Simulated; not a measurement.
# Sc4Mn8, PBE: a self-consistent calculation at fixed positions

Program: an electronic-structure code (development build), plane waves with its own PAW datasets. The cell is a known structure type with other elements put in, then strained and with its atoms displaced. It was generated, and needn't be a real material.

## Input

Lengths are in Å, energies in eV and positions fractional. Keys for the starting density, mixing and convergence are left out.

```yaml
crystal:
  lattice:
    - [4.79588, -0.196457, 0.086276]
    - [-2.568077, 4.464103, -0.146019]
    - [0.141859, -0.19533, 8.397492]
  atoms:
    - { symbol: Sc, position: [0.288786, 0.67154, 0.069594] }
    - { symbol: Sc, position: [0.675623, 0.361938, 0.563474] }
    - { symbol: Sc, position: [0.353804, 0.71155, 0.42323] }
    - { symbol: Sc, position: [0.629204, 0.288167, 0.938676] }
    - { symbol: Mn, position: [0.881883, 0.727718, 0.236164] }
    - { symbol: Mn, position: [0.156718, 0.849685, 0.75759] }
    - { symbol: Mn, position: [0.346732, 0.170494, 0.262007] }
    - { symbol: Mn, position: [0.198463, 0.335559, 0.739963] }
    - { symbol: Mn, position: [0.88305, 0.180187, 0.244419] }
    - { symbol: Mn, position: [0.666263, 0.866503, 0.736472] }
    - { symbol: Mn, position: [0.028585, 0.04574, 0.000161] }
    - { symbol: Mn, position: [0.031472, 0.990705, 0.501009] }
kpoints:
  mp_grid: { grid: [5, 4, 2], shift: [0.5, 0.5, 0.0] }
magnetization:
  spin_polarized: false
scf:
  occupations: { method: fermi_dirac }
  lower_state_search: "off"
hamiltonian:
  pseudopotentials: { kind: paw }
  xc: pbe
basis:
  ecutwfc: 420
```

## Result

- Free energy: -39733.4174 eV per cell, -3311.1181 eV per atom (its zero depends on the PAW datasets)
- Energy extrapolated to zero smearing: -39733.1403 eV per cell
- Valence electrons: 164
- k-points at the start of the run: 20
- Spin: not polarised

Electrons near each atom are the smooth valence density's integral over a sphere (radii in Å: Sc 1.40, Mn 1.40). The spheres may overlap, only waves up to 11 Å⁻¹ are summed, and the values aren't ionic charges.

| Atom | Electrons |
|---|---|
| Sc 1 | 9.79 |
| Sc 2 | 9.75 |
| Sc 3 | 9.74 |
| Sc 4 | 9.80 |
| Mn 5 | 15.04 |
| Mn 6 | 14.89 |
| Mn 7 | 15.08 |
| Mn 8 | 14.82 |
| Mn 9 | 14.96 |
| Mn 10 | 14.85 |
| Mn 11 | 14.92 |
| Mn 12 | 14.92 |

Long-wave Fourier components of the smooth valence density, as its integral over the cell times exp(-iG·r), in electrons:

| h k l | d, Å | Re | Im |
|---|---|---|---|
| 0 0 1 | 8.387 | -0.51 | -1.16 |
| 0 1 0 | 4.352 | 30.1 | -3.06 |
| 1 -1 0 | 4.338 | 22.1 | -4.26 |
| 0 0 2 | 4.194 | -27.3 | -3.51 |
| 1 0 0 | 4.059 | 23.7 | -10.5 |
| 1 -1 1 | 3.937 | -10.7 | 3.21 |
| 0 1 -1 | 3.936 | 6.69 | -3.92 |
| 0 1 1 | 3.794 | -5.88 | -4.70 |
| 1 -1 -1 | 3.775 | 5.39 | 1.84 |
| 1 0 1 | 3.663 | 9.29 | -7.78 |
| 1 0 -1 | 3.644 | -3.49 | 5.43 |
| 1 -1 2 | 3.096 | 0.29 | -6.50 |
| 0 1 -2 | 3.090 | -3.95 | -5.65 |
| 0 1 2 | 2.954 | 0.06 | 1.60 |

This state isn't known to be the ground state.
